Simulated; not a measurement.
# O4Ga2H2, BLYP: a self-consistent calculation at fixed positions

Program: an electronic-structure code (development build), plane waves with its own PAW datasets. The cell is a known structure type with other elements put in, then strained and with its atoms displaced. It was generated, and needn't be a real material.

## Input

Lengths are in Å, energies in eV and positions fractional. Keys for the starting density, mixing and convergence are left out.

```yaml
crystal:
  lattice:
    - [5.564345, 0.033406, -0.044398]
    - [0.020374, 3.311903, -0.049205]
    - [-1.368294, -0.063422, 3.754797]
  atoms:
    - { symbol: O, position: [0.556053, 0.752822, 0.7429] }
    - { symbol: O, position: [0.424259, 0.260365, 0.220215] }
    - { symbol: Ga, position: [0.210845, 0.754344, 0.336971] }
    - { symbol: Ga, position: [0.796083, 0.252541, 0.657727] }
    - { symbol: O, position: [0.057966, 0.762423, 0.766792] }
    - { symbol: O, position: [0.949867, 0.254919, 0.22689] }
    - { symbol: H, position: [0.592313, 0.745193, 0.990713] }
    - { symbol: H, position: [0.401266, 0.267202, 0.998676] }
kpoints:
  mp_grid: { grid: [4, 5, 5], shift: [0.0, 0.0, 0.0] }
magnetization:
  spin_polarized: false
scf:
  occupations: { method: fermi_dirac }
  lower_state_search: "off"
hamiltonian:
  pseudopotentials: { kind: paw }
  xc: blyp
basis:
  ecutwfc: 420
```

## Result

- Free energy: -9894.0762 eV per cell, -1236.7595 eV per atom (its zero depends on the PAW datasets)
- Energy extrapolated to zero smearing: -9894.0754 eV per cell
- Valence electrons: 52
- k-points at the start of the run: 51
- Spin: not polarised

Electrons near each atom are the smooth valence density's integral over a sphere (radii in Å: O 0.95, Ga 1.40, H 0.66). The spheres may overlap, only waves up to 11 Å⁻¹ are summed, and the values aren't ionic charges.

| Atom | Electrons |
|---|---|
| O 1 | 5.90 |
| O 2 | 6.00 |
| Ga 3 | 12.10 |
| Ga 4 | 11.95 |
| O 5 | 5.66 |
| O 6 | 5.66 |
| H 7 | 1.12 |
| H 8 | 1.43 |

Long-wave Fourier components of the smooth valence density, as the integral over the cell of the density times exp(-iG·r), in electrons:

| h k l | d, Å | Re | Im |
|---|---|---|---|
| 1 0 0 | 5.213 | 5.10 | -1.04 |
| 0 0 1 | 3.743 | -7.32 | -0.05 |
| 1 0 -1 | 3.718 | 13.6 | -0.62 |
| 0 1 0 | 3.311 | 0.02 | -0.03 |
| 1 1 0 | 2.796 | 16.0 | -0.99 |
| 1 -1 0 | 2.793 | -15.1 | 0.29 |
| 1 0 1 | 2.635 | -17.0 | -0.65 |
| 2 0 -1 | 2.609 | 5.16 | -0.61 |
| 2 0 0 | 2.606 | -2.13 | 1.03 |
| 0 1 -1 | 2.517 | 1.91 | -1.32 |
| 1 1 -1 | 2.510 | -12.3 | 0.72 |
| 0 1 1 | 2.444 | -1.96 | -0.40 |
| 1 -1 -1 | 2.436 | 12.1 | -0.36 |
| 1 -1 1 | 2.082 | 4.73 | -0.86 |

This state isn't known to be the ground state.
